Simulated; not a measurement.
# BaGd2CoO5, r2SCAN: a self-consistent calculation at fixed positions

Program: an electronic-structure code (development build), plane waves with its own PAW datasets. The cell is a slab in vacuum. It was generated, and needn't be a real material.

## Input

Lengths are in Å, energies in eV and positions fractional. Keys for the starting density, mixing and convergence are left out.

```yaml
crystal:
  lattice:
    - [5.834295, 0.0, 0.0]
    - [2.895882, -6.091533, 0.0]
    - [0.0, 0.0, 10.781302]
  atoms:
    - { symbol: Ba, position: [0.969966, 0.060698, 0.090003] }
    - { symbol: Gd, position: [0.649878, 0.680593, 0.161705] }
    - { symbol: Gd, position: [0.291784, 0.434501, 0.021481] }
    - { symbol: Co, position: [0.412465, 0.144789, 0.261037] }
    - { symbol: O, position: [0.476123, 0.050296, 0.08903] }
    - { symbol: O, position: [0.054721, 0.419534, 0.203037] }
    - { symbol: O, position: [0.539509, 0.411162, 0.209161] }
    - { symbol: O, position: [0.809379, 0.873488, 0.306762] }
    - { symbol: O, position: [0.321321, 0.885607, 0.308836] }
kpoints:
  mp_grid: { grid: [4, 3, 1], shift: [0.0, 0.0, 0.0] }
magnetization:
  spin_polarized: false
scf:
  occupations: { method: fermi_dirac }
  lower_state_search: standard
hamiltonian:
  pseudopotentials: { kind: paw }
  xc: r2scan
basis:
  ecutwfc: 500
```

## Result

- Free energy: -32613.8539 eV per cell, -3623.7615 eV per atom (its zero depends on the PAW datasets)
- Energy extrapolated to zero smearing: -32613.6578 eV per cell
- Valence electrons: 93
- k-points at the start of the run: 7
- Spin: not polarised

Electrons near each atom are the smooth valence density's integral over a sphere (radii in Å: Ba 1.40, Gd 1.40, Co 1.39, O 0.95). The spheres may overlap, only waves up to 11 Å⁻¹ are summed, and the values aren't ionic charges.

| Atom | Electrons |
|---|---|
| Ba 1 | 7.31 |
| Gd 2 | 15.86 |
| Gd 3 | 15.85 |
| Co 4 | 16.27 |
| O 5 | 5.63 |
| O 6 | 5.55 |
| O 7 | 5.55 |
| O 8 | 5.37 |
| O 9 | 5.42 |

Long-wave Fourier components of the smooth valence density, as its integral over the cell times exp(-iG·r), in electrons:

| h k l | d, Å | Re | Im |
|---|---|---|---|
| 0 0 1 | 10.781 | 35.8 | -64.0 |
| 0 1 0 | 6.091 | -0.25 | -6.80 |
| 0 0 2 | 5.391 | -20.0 | -24.8 |
| 0 1 1 | 5.303 | -14.9 | -12.6 |
| 0 1 -1 | 5.303 | -11.0 | 0.51 |
| 1 0 0 | 5.269 | -24.7 | -9.92 |
| 1 1 0 | 5.255 | -23.2 | 7.00 |
| 1 0 1 | 4.734 | -6.51 | 13.2 |
| 1 0 -1 | 4.734 | -6.41 | -26.8 |
| 1 1 1 | 4.724 | -7.24 | 27.0 |
| 1 1 -1 | 4.724 | -1.51 | -13.1 |
| 0 1 2 | 4.037 | -11.6 | 8.50 |
| 0 1 -2 | 4.037 | -10.8 | -11.7 |
| 1 0 2 | 3.768 | 18.4 | -3.09 |

This state isn't known to be the ground state.
